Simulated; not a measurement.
# H4Ge5Ga4Ca4, r2SCAN: a self-consistent calculation at fixed positions

Program: an electronic-structure code (development build), plane waves with its own PAW datasets. The cell is a crystal's, with a point defect. It was generated, and needn't be a real material. It carries a charge of +1 e.

## Input

Lengths are in Å, energies in eV and positions fractional. Keys for the starting density, mixing and convergence are left out.

```yaml
crystal:
  lattice:
    - [4.266869, 0.001716, -4.830879]
    - [-4.252785, 7.385359, 0.009808]
    - [2.131401, 3.701986, 4.827772]
  atoms:
    - { symbol: H, position: [0.34699, 0.507818, 0.31348] }
    - { symbol: H, position: [0.353982, 0.008554, 0.317812] }
    - { symbol: H, position: [0.85561, 0.260761, 0.814867] }
    - { symbol: H, position: [0.844925, 0.757226, 0.81419] }
    - { symbol: Ge, position: [0.444689, 0.890478, 0.888991] }
    - { symbol: Ge, position: [0.448061, 0.386548, 0.896148] }
    - { symbol: Ge, position: [0.945582, 0.142719, 0.385669] }
    - { symbol: Ge, position: [0.942442, 0.635718, 0.392093] }
    - { symbol: Ga, position: [0.022058, 0.349863, 0.643898] }
    - { symbol: Ga, position: [0.026775, 0.849271, 0.632907] }
    - { symbol: Ga, position: [0.523848, 0.594274, 0.142805] }
    - { symbol: Ga, position: [0.525394, 0.090482, 0.143322] }
    - { symbol: Ca, position: [0.004099, 0.998849, 0.000409] }
    - { symbol: Ca, position: [0.997717, 0.496901, 0.999447] }
    - { symbol: Ca, position: [0.501267, 0.751357, 0.503426] }
    - { symbol: Ca, position: [0.503591, 0.250488, 0.50351] }
    - { symbol: Ge, position: [0.161495, 0.36907, 0.417336] }
kpoints:
  mp_grid: { grid: [3, 3, 3], shift: [0.5, 0.0, 0.5] }
magnetization:
  spin_polarized: false
scf:
  occupations: { method: fermi_dirac }
  lower_state_search: "off"
hamiltonian:
  pseudopotentials: { kind: paw }
  xc: r2scan
total_charge: 1
basis:
  ecutwfc: 500
```

## Result

- Free energy: -44033.8675 eV per cell, -2590.2275 eV per atom (its zero depends on the PAW datasets)
- Energy extrapolated to zero smearing: -44033.7975 eV per cell
- Valence electrons: 165
- k-points at the start of the run: 14
- Spin: not polarised

Electrons near each atom are the smooth valence density's integral over a sphere (radii in Å: H 0.66, Ge 1.40, Ga 1.40, Ca 1.40). The spheres may overlap, only waves up to 11 Å⁻¹ are summed, and the values aren't ionic charges.

| Atom | Electrons |
|---|---|
| H 1 | 0.78 |
| H 2 | 0.69 |
| H 3 | 0.70 |
| H 4 | 0.67 |
| Ge 5 | 12.93 |
| Ge 6 | 12.92 |
| Ge 7 | 13.46 |
| Ge 8 | 12.95 |
| Ga 9 | 12.97 |
| Ga 10 | 12.13 |
| Ga 11 | 12.20 |
| Ga 12 | 12.21 |
| Ca 13 | 8.36 |
| Ca 14 | 8.54 |
| Ca 15 | 8.38 |
| Ca 16 | 8.54 |
| Ge 17 | 14.45 |

Long-wave Fourier components of the smooth valence density, as the integral over the cell of the density times exp(-iG·r), in electrons:

| h k l | d, Å | Re | Im |
|---|---|---|---|
| 0 1 0 | 7.790 | -9.03 | -10.0 |
| 1 0 0 | 5.872 | 6.36 | -10.1 |
| 0 0 1 | 5.867 | -10.9 | -6.68 |
| 0 1 1 | 5.371 | 2.75 | 11.1 |
| 1 -1 0 | 5.362 | 2.02 | 11.3 |
| 1 -1 -1 | 5.142 | -8.59 | -7.33 |
| 1 0 -1 | 4.827 | -44.8 | -2.29 |
| 1 1 0 | 4.219 | -11.7 | 0.89 |
| 0 1 -1 | 4.211 | 11.0 | 2.74 |
| 1 -2 -1 | 3.902 | 9.91 | -1.61 |
| 0 2 0 | 3.895 | 0.67 | 12.4 |
| 1 0 1 | 3.696 | -27.9 | 4.81 |
| 0 2 1 | 3.695 | -10.7 | -8.94 |
| 1 -2 0 | 3.688 | -26.7 | -5.47 |

This state isn't known to be the ground state.
